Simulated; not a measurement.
# Ag8Te4, PBE with spin-orbit coupling: a self-consistent calculation at fixed positions

Program: an electronic-structure code (development build), plane waves with its own PAW datasets. The cell is a known structure type with other elements put in, at an estimated volume. It was generated, and needn't be a real material.

## Input

Lengths are in Å, energies in eV and positions fractional. Keys for the starting density, mixing and convergence are left out.

```yaml
crystal:
  lattice:
    - [4.494832, 0.0, 0.0]
    - [0.0, 7.329151, 0.0]
    - [0.0, 0.0, 8.058956]
  atoms:
    - { symbol: Ag, position: [0.8537, 0.11503, 0.451] }
    - { symbol: Ag, position: [0.6463, 0.88497, 0.951] }
    - { symbol: Ag, position: [0.3537, 0.38497, 0.549] }
    - { symbol: Ag, position: [0.1463, 0.61503, 0.049] }
    - { symbol: Ag, position: [0.4745, 0.77441, 0.36152] }
    - { symbol: Ag, position: [0.0255, 0.22559, 0.86152] }
    - { symbol: Ag, position: [0.9745, 0.72559, 0.63848] }
    - { symbol: Ag, position: [0.5255, 0.27441, 0.13848] }
    - { symbol: Te, position: [0.1124, 0.99787, 0.15274] }
    - { symbol: Te, position: [0.3876, 0.00213, 0.65274] }
    - { symbol: Te, position: [0.6124, 0.50213, 0.84726] }
    - { symbol: Te, position: [0.8876, 0.49787, 0.34726] }
kpoints:
  mp_grid: { grid: [4, 3, 3], shift: [0.5, 0.0, 0.0] }
magnetization:
  noncollinear: true
  spin_orbit: true
scf:
  occupations: { method: fermi_dirac }
hamiltonian:
  pseudopotentials: { kind: paw_fr }
  xc: pbe
basis:
  ecutwfc: 420
```

## Result

- Free energy: -88674.0487 eV per cell, -7389.5041 eV per atom (its zero depends on the PAW datasets)
- Energy extrapolated to zero smearing: -88674.0432 eV per cell
- Valence electrons: 216
- k-points at the start of the run: 8
- Spin: spinor wavefunctions, with every site's spin moment under 0.01 μB

Electrons near each atom are the smooth valence density's integral over a sphere (radii in Å: Ag 1.40, Te 1.40). The spheres may overlap, only waves up to 11 Å⁻¹ are summed, and the values aren't ionic charges.

| Atom | Electrons |
|---|---|
| Ag 1 | 18.03 |
| Ag 2 | 18.03 |
| Ag 3 | 18.03 |
| Ag 4 | 18.03 |
| Ag 5 | 18.00 |
| Ag 6 | 18.00 |
| Ag 7 | 18.00 |
| Ag 8 | 18.00 |
| Te 9 | 14.17 |
| Te 10 | 14.17 |
| Te 11 | 14.17 |
| Te 12 | 14.17 |

Long-wave Fourier components of the smooth valence density, as the integral over the cell of the density times exp(-iG·r), in electrons:

| h k l | d, Å | Re | Im |
|---|---|---|---|
| 0 1 1 | 5.422 | 0.00 | -0.06 |
| 0 1 -1 | 5.422 | 0.00 | -0.06 |
| 0 0 2 | 4.029 | 22.9 | 0.00 |
| 1 0 1 | 3.925 | 0.00 | 5.26 |
| 1 0 -1 | 3.925 | 0.00 | -5.26 |
| 1 1 0 | 3.832 | 0.00 | 4.21 |
| 1 -1 0 | 3.832 | 0.00 | 4.21 |
| 0 2 0 | 3.665 | -3.57 | 0.00 |
| 0 1 2 | 3.531 | 0.00 | -7.33 |
| 0 1 -2 | 3.531 | 0.00 | 7.33 |
| 1 1 1 | 3.460 | -0.27 | -15.8 |
| 1 1 -1 | 3.460 | -0.27 | 15.8 |
| 1 -1 1 | 3.460 | -0.27 | 15.8 |
| 1 -1 -1 | 3.460 | -0.27 | -15.8 |

This state isn't known to be the ground state.
